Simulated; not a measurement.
# Hg4Br4S4Cu4, r2SCAN: a self-consistent calculation at fixed positions

Program: an electronic-structure code (development build), plane waves with its own PAW datasets. The cell is strained, with displaced atoms. It was generated, and needn't be a real material.

## Input

Lengths are in Å, energies in eV and positions fractional. Keys for the starting density, mixing and convergence are left out.

```yaml
crystal:
  lattice:
    - [9.953933, -0.015288, 0.210467]
    - [-0.014028, 9.344139, 0.053039]
    - [0.087013, 0.023898, 4.059034]
  atoms:
    - { symbol: Hg, position: [0.246397, 0.225402, 0.512261] }
    - { symbol: Hg, position: [0.745186, 0.771846, 0.501677] }
    - { symbol: Br, position: [0.249425, 0.979378, 0.000832] }
    - { symbol: Br, position: [0.749865, 0.022467, 0.997251] }
    - { symbol: Hg, position: [0.501715, 0.503922, 0.499959] }
    - { symbol: Hg, position: [0.998152, 0.503027, 0.504567] }
    - { symbol: S, position: [0.483168, 0.24383, 0.501037] }
    - { symbol: S, position: [0.516067, 0.760751, 0.490118] }
    - { symbol: S, position: [0.984323, 0.762391, 0.501191] }
    - { symbol: S, position: [0.009471, 0.243157, 0.502664] }
    - { symbol: Br, position: [0.249943, 0.536168, 0.001163] }
    - { symbol: Br, position: [0.75135, 0.460743, 0.0061] }
    - { symbol: Cu, position: [0.573671, 0.206956, 0.001584] }
    - { symbol: Cu, position: [0.420858, 0.794316, 0.994972] }
    - { symbol: Cu, position: [0.080119, 0.797204, 0.004944] }
    - { symbol: Cu, position: [0.92112, 0.205712, 0.988404] }
kpoints:
  mp_grid: { grid: [2, 2, 5], shift: [0.0, 0.5, 0.0] }
magnetization:
  spin_polarized: false
scf:
  occupations: { method: fermi_dirac, width: 0.014 }
  lower_state_search: "off"
hamiltonian:
  pseudopotentials: { kind: paw }
  xc: r2scan
basis:
  ecutwfc: 500
```

## Result

- Free energy: -96636.7438 eV per cell, -6039.7965 eV per atom (its zero depends on the PAW datasets)
- Energy extrapolated to zero smearing: -96636.7438 eV per cell
- Valence electrons: 208
- k-points at the start of the run: 10
- Spin: not polarised

Electrons near each atom are the smooth valence density's integral over a sphere (radii in Å: Hg 1.40, Br 1.40, S 1.32, Cu 1.40). The spheres may overlap, only waves up to 11 Å⁻¹ are summed, and the values aren't ionic charges.

| Atom | Electrons |
|---|---|
| Hg 1 | 18.66 |
| Hg 2 | 18.70 |
| Br 3 | 6.18 |
| Br 4 | 6.17 |
| Hg 5 | 18.57 |
| Hg 6 | 18.56 |
| S 7 | 5.51 |
| S 8 | 5.56 |
| S 9 | 5.49 |
| S 10 | 5.54 |
| Br 11 | 6.05 |
| Br 12 | 6.06 |
| Cu 13 | 18.55 |
| Cu 14 | 18.54 |
| Cu 15 | 18.57 |
| Cu 16 | 18.62 |

Long-wave Fourier components of the smooth valence density, as its integral over the cell times exp(-iG·r), in electrons:

| h k l | d, Å | Re | Im |
|---|---|---|---|
| 1 0 0 | 9.947 | -0.37 | -0.07 |
| 0 1 0 | 9.344 | -10.4 | 0.51 |
| 1 -1 0 | 6.822 | 1.02 | -0.13 |
| 1 1 0 | 6.799 | -0.35 | -1.93 |
| 2 0 0 | 4.973 | 34.9 | -0.77 |
| 0 2 0 | 4.672 | -54.2 | -0.60 |
| 2 -1 0 | 4.396 | -26.2 | 0.06 |
| 2 1 0 | 4.384 | -23.7 | -0.79 |
| 1 -2 0 | 4.234 | -4.94 | -0.09 |
| 1 2 0 | 4.223 | 6.59 | 0.63 |
| 0 0 1 | 4.056 | 6.42 | 2.52 |
| 1 0 1 | 3.813 | 0.36 | -0.07 |
| 0 1 1 | 3.737 | 43.8 | -0.63 |
| 0 1 -1 | 3.705 | 39.4 | -1.15 |

This state isn't known to be the ground state.
